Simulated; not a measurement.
# Er3Co9, PBE: a self-consistent calculation at fixed positions

Program: an electronic-structure code (development build), plane waves with its own PAW datasets. The cell matches entry 1528474 of the Crystallography Open Database, at 0.995 times its volume per atom.

## Input

Lengths are in Å, energies in eV and positions fractional. Keys for the starting density, mixing and convergence are left out.

```yaml
crystal:
  lattice:
    - [2.484485, 4.303254, 0.0]
    - [-2.484485, 4.303254, 0.0]
    - [-2.484485, 1.434415, 8.067148]
  atoms:
    - { symbol: Er, position: [0.14016, 0.71968, 0.42048] }
    - { symbol: Er, position: [0.85984, 0.28032, 0.57952] }
    - { symbol: Co, position: [0.5, 0.0, 0.5] }
    - { symbol: Co, position: [0.3334, 0.3332, 0.0002] }
    - { symbol: Co, position: [0.6666, 0.6668, 0.9998] }
    - { symbol: Co, position: [0.58406, 0.83188, 0.24318] }
    - { symbol: Co, position: [0.58406, 0.34088, 0.24318] }
    - { symbol: Co, position: [0.07506, 0.34088, 0.24318] }
    - { symbol: Co, position: [0.41594, 0.16812, 0.75682] }
    - { symbol: Co, position: [0.92494, 0.65912, 0.75682] }
    - { symbol: Co, position: [0.41594, 0.65912, 0.75682] }
    - { symbol: Er, position: [0.0, 0.0, 0.0] }
kpoints:
  mp_grid: { grid: [4, 5, 3], shift: [0.5, 0.5, 0.0] }
magnetization:
  spin_polarized: false
scf:
  occupations: { method: fermi_dirac }
  lower_state_search: "off"
hamiltonian:
  pseudopotentials: { kind: paw }
  xc: pbe
basis:
  ecutwfc: 420
```

## Result

- Free energy: -82394.0135 eV per cell, -6866.1678 eV per atom (its zero depends on the PAW datasets)
- Energy extrapolated to zero smearing: -82392.8758 eV per cell
- Valence electrons: 219
- k-points at the start of the run: 30
- Spin: not polarised

Electrons near each atom are the smooth valence density's integral over a sphere (radii in Å: Er 1.40, Co 1.39). The spheres may overlap, only waves up to 11 Å⁻¹ are summed, and the values aren't ionic charges.

| Atom | Electrons |
|---|---|
| Er 1 | 20.10 |
| Er 2 | 20.10 |
| Co 3 | 16.79 |
| Co 4 | 16.85 |
| Co 5 | 16.85 |
| Co 6 | 16.88 |
| Co 7 | 16.88 |
| Co 8 | 16.88 |
| Co 9 | 16.88 |
| Co 10 | 16.88 |
| Co 11 | 16.88 |
| Er 12 | 20.08 |

Long-wave Fourier components of the smooth valence density, as its integral over the cell times exp(-iG·r), in electrons:

| h k l | d, Å | Re | Im |
|---|---|---|---|
| 0 0 1 | 8.067 | 4.89 | 0.00 |
| 1 0 0 | 4.237 | -13.6 | 0.00 |
| 1 1 0 | 4.237 | -13.6 | 0.00 |
| 0 1 1 | 4.237 | -13.6 | 0.00 |
| 0 1 0 | 4.054 | -6.19 | 0.00 |
| 1 0 -1 | 4.054 | -6.19 | 0.00 |
| 1 1 1 | 4.054 | -6.19 | 0.00 |
| 0 0 2 | 4.034 | -6.91 | 0.00 |
| 0 1 2 | 3.507 | 0.34 | 0.00 |
| 1 0 1 | 3.507 | 0.35 | 0.00 |
| 1 1 -1 | 3.507 | 0.35 | 0.00 |
| 0 1 -1 | 3.216 | 0.39 | 0.00 |
| 1 0 -2 | 3.216 | 0.39 | 0.00 |
| 1 1 2 | 3.216 | 0.39 | 0.00 |

This state isn't known to be the ground state.
